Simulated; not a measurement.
# BaFe2P2O8, a composed functional: a self-consistent calculation at fixed positions

Program: an electronic-structure code (development build), plane waves with its own PAW datasets. The cell is a known structure type with other elements put in, at an estimated volume. It was generated, and needn't be a real material.

## Input

Lengths are in Å, energies in eV and positions fractional. Keys for the starting density, mixing and convergence are left out.

```yaml
crystal:
  lattice:
    - [5.29200018, 0.0, 0.0]
    - [-2.64599958, 4.58300806, 0.0]
    - [0.0, 0.0, 8.37032691]
  atoms:
    - { symbol: Ba, position: [0.0, 0.0, 0.0] }
    - { symbol: Fe, position: [0.33333, 0.66667, 0.6528] }
    - { symbol: Fe, position: [0.66667, 0.33333, 0.3472] }
    - { symbol: P, position: [0.33333, 0.66667, 0.2551] }
    - { symbol: P, position: [0.66667, 0.33333, 0.7449] }
    - { symbol: O, position: [0.4366, 0.9731, 0.229] }
    - { symbol: O, position: [0.0269, 0.4635, 0.229] }
    - { symbol: O, position: [0.5365, 0.5634, 0.229] }
    - { symbol: O, position: [0.5634, 0.0269, 0.771] }
    - { symbol: O, position: [0.9731, 0.5365, 0.771] }
    - { symbol: O, position: [0.4635, 0.4366, 0.771] }
    - { symbol: O, position: [0.33333, 0.66667, 0.4302] }
    - { symbol: O, position: [0.66667, 0.33333, 0.5698] }
kpoints:
  mp_grid: { grid: [4, 4, 2], shift: [0.0, 0.0, 0.0] }
magnetization:
  spin_polarized: false
scf:
  occupations: { method: fermi_dirac }
  lower_state_search: "off"
hamiltonian:
  pseudopotentials: { kind: paw }
  xc: { exchange: { slater: 0.53, rpw86: 0.47 }, correlation: pbe }
basis:
  ecutwfc: 420
```

## Result

- Free energy: -20691.6348 eV per cell, -1591.6642 eV per atom (its zero depends on the PAW datasets)
- Energy extrapolated to zero smearing: -20691.3414 eV per cell
- Valence electrons: 100
- k-points at the start of the run: 8
- Spin: not polarised

Electrons near each atom are the smooth valence density's integral over a sphere (radii in Å: Ba 1.40, Fe 1.40, P 1.39, O 0.95). The spheres may overlap, only waves up to 11 Å⁻¹ are summed, and the values aren't ionic charges.

| Atom | Electrons |
|---|---|
| Ba 1 | 7.23 |
| Fe 2 | 16.07 |
| Fe 3 | 16.07 |
| P 4 | 11.83 |
| P 5 | 11.83 |
| O 6 | 5.98 |
| O 7 | 5.98 |
| O 8 | 5.98 |
| O 9 | 5.98 |
| O 10 | 5.98 |
| O 11 | 5.98 |
| O 12 | 5.99 |
| O 13 | 5.99 |

Long-wave Fourier components of the smooth valence density, as its integral over the cell times exp(-iG·r), in electrons:

| h k l | d, Å | Re | Im |
|---|---|---|---|
| 0 0 1 | 8.370 | -15.4 | 0.00 |
| 1 0 0 | 4.583 | -25.8 | 0.00 |
| 1 -1 0 | 4.583 | -25.8 | 0.00 |
| 0 1 0 | 4.583 | -25.8 | 0.00 |
| 0 0 2 | 4.185 | -32.4 | 0.00 |
| 1 0 1 | 4.020 | 22.9 | 0.00 |
| 1 0 -1 | 4.020 | 9.28 | 0.00 |
| 1 -1 1 | 4.020 | 9.28 | 0.00 |
| 1 -1 -1 | 4.020 | 22.9 | 0.00 |
| 0 1 1 | 4.020 | 9.28 | 0.00 |
| 0 1 -1 | 4.020 | 22.9 | 0.00 |
| 1 0 2 | 3.091 | 1.15 | 0.00 |
| 1 0 -2 | 3.091 | 27.5 | 0.00 |
| 1 -1 2 | 3.091 | 27.5 | 0.00 |

This state isn't known to be the ground state.
